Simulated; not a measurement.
# Mn4O8H4, PBE: a self-consistent calculation at fixed positions

Program: an electronic-structure code (development build), plane waves with its own PAW datasets. The cell is strained, with displaced atoms. It was generated, and needn't be a real material.

## Input

Lengths are in Å, energies in eV and positions fractional. Keys for the starting density, mixing and convergence are left out.

```yaml
crystal:
  lattice:
    - [5.361795, 0.048942, -0.113564]
    - [0.048693, 5.282461, 0.161126]
    - [-2.316714, 0.127306, 4.811791]
  atoms:
    - { symbol: Mn, position: [0.756577, 0.008662, 0.757607] }
    - { symbol: Mn, position: [0.252164, 0.507061, 0.761851] }
    - { symbol: Mn, position: [0.23876, 0.983874, 0.253902] }
    - { symbol: Mn, position: [0.763814, 0.493929, 0.258957] }
    - { symbol: O, position: [0.853644, 0.128299, 0.101993] }
    - { symbol: O, position: [0.134033, 0.628627, 0.382943] }
    - { symbol: O, position: [0.135001, 0.860388, 0.883007] }
    - { symbol: O, position: [0.875761, 0.370665, 0.624046] }
    - { symbol: O, position: [0.383332, 0.11684, 0.626711] }
    - { symbol: O, position: [0.627943, 0.635496, 0.870914] }
    - { symbol: O, position: [0.619157, 0.870736, 0.369039] }
    - { symbol: O, position: [0.377925, 0.367035, 0.126359] }
    - { symbol: H, position: [0.286109, 0.047036, 0.713106] }
    - { symbol: H, position: [0.7059, 0.537383, 0.775726] }
    - { symbol: H, position: [0.72529, 0.974214, 0.281667] }
    - { symbol: H, position: [0.2706, 0.46575, 0.220753] }
kpoints:
  mp_grid: { grid: [4, 4, 4], shift: [0.5, 0.5, 0.5] }
magnetization:
  spin_polarized: false
scf:
  occupations: { method: fermi_dirac }
  lower_state_search: "off"
hamiltonian:
  pseudopotentials: { kind: paw }
  xc: pbe
basis:
  ecutwfc: 420
```

## Result

- Free energy: -20195.0185 eV per cell, -1262.1887 eV per atom (its zero depends on the PAW datasets)
- Energy extrapolated to zero smearing: -20194.7003 eV per cell
- Valence electrons: 112
- k-points at the start of the run: 32
- Spin: not polarised

Electrons near each atom are the smooth valence density's integral over a sphere (radii in Å: Mn 1.40, O 0.95, H 0.66). The spheres may overlap, only waves up to 11 Å⁻¹ are summed, and the values aren't ionic charges.

| Atom | Electrons |
|---|---|
| Mn 1 | 15.32 |
| Mn 2 | 15.22 |
| Mn 3 | 15.08 |
| Mn 4 | 15.13 |
| O 5 | 5.66 |
| O 6 | 5.65 |
| O 7 | 5.61 |
| O 8 | 5.65 |
| O 9 | 5.97 |
| O 10 | 5.90 |
| O 11 | 5.82 |
| O 12 | 5.82 |
| H 13 | 1.23 |
| H 14 | 1.10 |
| H 15 | 0.92 |
| H 16 | 0.85 |

Long-wave Fourier components of the smooth valence density, as its integral over the cell times exp(-iG·r), in electrons:

| h k l | d, Å | Re | Im |
|---|---|---|---|
| 0 1 0 | 5.274 | 0.23 | 1.24 |
| 1 0 0 | 4.778 | 0.51 | 0.17 |
| 0 0 1 | 4.755 | 1.01 | 0.51 |
| 1 0 -1 | 4.561 | 0.36 | 1.01 |
| 0 1 1 | 3.646 | 0.96 | -0.10 |
| 1 1 0 | 3.621 | 2.53 | 0.54 |
| 1 -1 -1 | 3.480 | 42.6 | 1.45 |
| 1 -1 0 | 3.466 | -3.75 | 0.34 |
| 0 1 -1 | 3.427 | -0.53 | -0.35 |
| 1 1 -1 | 3.420 | 41.7 | 2.54 |
| 1 0 1 | 2.795 | -0.24 | -0.68 |
| 2 0 -1 | 2.677 | -0.51 | -0.22 |
| 1 0 -2 | 2.665 | 0.46 | -0.35 |
| 0 2 0 | 2.637 | 37.2 | 0.57 |

This state isn't known to be the ground state.
